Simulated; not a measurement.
# Ni2S2, a composed functional: a self-consistent calculation at fixed positions

Program: an electronic-structure code (development build), plane waves with its own PAW datasets. The cell is a known structure type with other elements put in, at an estimated volume. It was generated, and needn't be a real material.

## Input

Lengths are in Å, energies in eV and positions fractional. Keys for the starting density, mixing and convergence are left out.

```yaml
crystal:
  lattice:
    - [3.358769, 0.0, 0.0]
    - [-1.679384, 2.908781, 0.0]
    - [0.0, 0.0, 5.147385]
  atoms:
    - { symbol: Ni, position: [0.0, 0.0, 0.0], spin: 2.0 }
    - { symbol: Ni, position: [0.0, 0.0, 0.5], spin: 2.0 }
    - { symbol: S, position: [0.33333, 0.66667, 0.25], spin: 0.0 }
    - { symbol: S, position: [0.66666, 0.33333, 0.75], spin: 0.0 }
kpoints:
  mp_grid: { grid: [6, 6, 4], shift: [0, 0, 0] }
magnetization:
  spin_polarized: true
scf:
  occupations: { method: fermi_dirac, width: 0.025 }
hamiltonian:
  pseudopotentials: { kind: paw }
  xc: { exchange: pbe, correlation: pbe, exx: { coeff: 0.443 } }
basis:
  ecutwfc: 420
```

## Result

- Free energy: -13484.5609 eV per cell, -3371.1402 eV per atom (its zero depends on the PAW datasets)
- Energy extrapolated to zero smearing: -13484.5609 eV per cell
- Valence electrons: 48
- k-points at the start of the run: 21
- Spin: collinear
- Total spin moment of the cell: about 0.0 μB

Electrons near each atom are the smooth valence density's integral over a sphere (radii in Å: Ni 1.38, S 1.32). The spheres may overlap, only waves up to 11 Å⁻¹ are summed, and the values aren't ionic charges. The spin moments are the program's own, from other spheres that don't overlap.

| Atom | Electrons | Spin moment, μB |
|---|---|---|
| Ni 1 | 17.88 | -1.56 |
| Ni 2 | 17.87 | 1.56 |
| S 3 | 5.76 | 0.00 |
| S 4 | 5.76 | 0.00 |

Long-wave Fourier components of the smooth valence density, as its integral over the cell times exp(-iG·r), in electrons:

| h k l | d, Å | Re | Im |
|---|---|---|---|
| 1 0 0 | 2.909 | 24.1 | 0.00 |
| 1 -1 0 | 2.909 | 24.1 | 0.00 |
| 0 1 0 | 2.909 | 24.1 | 0.00 |
| 0 0 2 | 2.574 | 21.1 | 0.00 |
| 0 1 1 | 2.532 | 3.28 | 0.00 |
| 0 1 -1 | 2.532 | -3.28 | 0.00 |
| 1 0 1 | 2.532 | -3.28 | 0.00 |
| 1 0 -1 | 2.532 | 3.28 | 0.00 |
| 1 -1 1 | 2.532 | 3.28 | 0.00 |
| 1 -1 -1 | 2.532 | -3.28 | 0.00 |
| 0 1 2 | 1.927 | 20.9 | 0.00 |
| 0 1 -2 | 1.927 | 20.9 | 0.00 |
| 1 0 2 | 1.927 | 20.9 | 0.00 |
| 1 0 -2 | 1.927 | 20.9 | 0.00 |

This state isn't known to be the ground state.
